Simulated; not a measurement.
# Ga2As2Ta2, PBE0: a self-consistent calculation at fixed positions

Program: an electronic-structure code (development build), plane waves with its own PAW datasets. The cell is a known structure type with other elements put in, at an estimated volume. It was generated, and needn't be a real material.

## Input

Lengths are in Å, energies in eV and positions fractional. Keys for the starting density, mixing and convergence are left out.

```yaml
crystal:
  lattice:
    - [3.587169, 0.0, 0.0]
    - [0.0, 3.587169, 0.0]
    - [0.0, 0.0, 8.054984]
  atoms:
    - { symbol: Ga, position: [0.0, 0.0, 0.0] }
    - { symbol: Ga, position: [0.5, 0.5, 0.0] }
    - { symbol: As, position: [0.5, 0.0, 0.609] }
    - { symbol: As, position: [0.0, 0.5, 0.391] }
    - { symbol: Ta, position: [0.5, 0.0, 0.256] }
    - { symbol: Ta, position: [0.0, 0.5, 0.744] }
kpoints:
  mp_grid: { grid: [3, 3, 1], shift: [0, 0, 0] }
magnetization:
  spin_polarized: false
scf:
  occupations: { method: fermi_dirac }
hamiltonian:
  pseudopotentials: { kind: paw }
  xc: pbe0
basis:
  ecutwfc: 420
```

## Result

The hybrid ran on the mesh above. Its free energy and density were then corrected to a 5×5×3 mesh, by adding the change that a PBE run showed between the two meshes.

- Free energy: -37144.2391 eV per cell, -6190.7065 eV per atom (its zero depends on the PAW datasets)
- Valence electrons: 82
- k-points at the start of the run: 3
- Spin: not polarised

Electrons near each atom are the smooth valence density's integral over a sphere (radii in Å: Ga 1.40, As 1.40, Ta 1.40). The spheres may overlap, only waves up to 11 Å⁻¹ are summed, and the values aren't ionic charges.

| Atom | Electrons |
|---|---|
| Ga 1 | 12.50 |
| Ga 2 | 12.50 |
| As 3 | 14.15 |
| As 4 | 14.15 |
| Ta 5 | 11.05 |
| Ta 6 | 11.05 |

Long-wave Fourier components of the smooth valence density, as its integral over the cell times exp(-iG·r), in electrons:

| h k l | d, Å | Re | Im |
|---|---|---|---|
| 0 0 1 | 8.055 | 1.85 | 0.00 |
| 0 0 2 | 4.027 | 8.36 | 0.00 |
| 0 1 1 | 3.277 | 0.00 | -0.87 |
| 0 1 -1 | 3.277 | 0.00 | 0.87 |
| 1 0 1 | 3.277 | 0.00 | 0.87 |
| 1 0 -1 | 3.277 | 0.00 | -0.87 |
| 0 0 3 | 2.685 | 26.8 | 0.00 |
| 0 1 2 | 2.679 | 0.00 | -17.3 |
| 0 1 -2 | 2.679 | 0.00 | 17.3 |
| 1 0 2 | 2.679 | 0.00 | 17.3 |
| 1 0 -2 | 2.679 | 0.00 | -17.3 |
| 1 1 0 | 2.537 | -11.6 | 0.00 |
| 1 -1 0 | 2.537 | -11.6 | 0.00 |
| 1 1 1 | 2.419 | 29.5 | 0.00 |

This state isn't known to be the ground state.
